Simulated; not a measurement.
# Be2O2Sc4Ag4, r2SCAN: a self-consistent calculation at fixed positions

Program: an electronic-structure code (development build), plane waves with its own PAW datasets. The cell is a stack of two films. It was generated, and needn't be a real material.

## Input

Lengths are in Å, energies in eV and positions fractional. Keys for the starting density, mixing and convergence are left out.

```yaml
crystal:
  lattice:
    - [3.890186, 0.013587, -0.001411]
    - [-0.010657, -3.082481, 0.022778]
    - [-0.005974, -0.122925, 16.609629]
  atoms:
    - { symbol: Be, position: [0.130061, 0.30307, 0.048581] }
    - { symbol: Be, position: [0.628983, 0.740452, 0.094587] }
    - { symbol: O, position: [0.520968, 0.261037, 0.051761] }
    - { symbol: O, position: [0.989852, 0.772451, 0.09239] }
    - { symbol: Sc, position: [0.624041, 0.44992, 0.211769] }
    - { symbol: Sc, position: [0.610648, 0.43762, 0.423965] }
    - { symbol: Sc, position: [0.575908, 0.417591, 0.627751] }
    - { symbol: Sc, position: [0.548641, 0.46544, 0.823547] }
    - { symbol: Ag, position: [0.101394, 0.957734, 0.317397] }
    - { symbol: Ag, position: [0.082289, 0.939876, 0.515947] }
    - { symbol: Ag, position: [0.096833, 0.946688, 0.721934] }
    - { symbol: Ag, position: [0.095636, 0.983981, 0.929436] }
kpoints:
  mp_grid: { grid: [5, 6, 1], shift: [0.0, 0.5, 0.5] }
magnetization:
  spin_polarized: false
scf:
  occupations: { method: gaussian, width: 0.0801 }
  lower_state_search: "off"
hamiltonian:
  pseudopotentials: { kind: paw }
  xc: r2scan
basis:
  ecutwfc: 500
```

## Result

- Free energy: -40303.7793 eV per cell, -3358.6483 eV per atom (its zero depends on the PAW datasets)
- Energy extrapolated to zero smearing: -40303.7620 eV per cell
- Valence electrons: 136
- k-points at the start of the run: 15
- Spin: not polarised

Electrons near each atom are the smooth valence density's integral over a sphere (radii in Å: Be 1.31, O 0.95, Sc 1.40, Ag 1.40). The spheres may overlap, only waves up to 11 Å⁻¹ are summed, and the values aren't ionic charges.

| Atom | Electrons |
|---|---|
| Be 1 | 3.56 |
| Be 2 | 4.47 |
| O 3 | 5.82 |
| O 4 | 5.88 |
| Sc 5 | 9.54 |
| Sc 6 | 9.44 |
| Sc 7 | 9.43 |
| Sc 8 | 9.43 |
| Ag 9 | 18.14 |
| Ag 10 | 18.19 |
| Ag 11 | 18.23 |
| Ag 12 | 18.13 |

Long-wave Fourier components of the smooth valence density, as its integral over the cell times exp(-iG·r), in electrons:

| h k l | d, Å | Re | Im |
|---|---|---|---|
| 0 0 1 | 16.608 | -8.34 | 6.43 |
| 0 0 2 | 8.304 | -0.39 | 7.74 |
| 0 0 3 | 5.536 | 5.78 | 1.43 |
| 0 0 4 | 4.152 | 10.1 | 0.12 |
| 1 0 0 | 3.890 | 23.7 | -15.9 |
| 1 0 -1 | 3.788 | -12.0 | -2.03 |
| 1 0 1 | 3.787 | 4.04 | 4.49 |
| 1 0 -2 | 3.524 | -4.32 | -10.1 |
| 1 0 2 | 3.522 | 14.3 | 7.01 |
| 0 0 5 | 3.322 | -27.0 | 9.38 |
| 1 0 -3 | 3.184 | 4.91 | -16.1 |
| 1 0 3 | 3.182 | 14.8 | -4.39 |
| 0 1 0 | 3.082 | 26.0 | 4.87 |
| 0 1 1 | 3.038 | -3.04 | 3.14 |

This state isn't known to be the ground state.
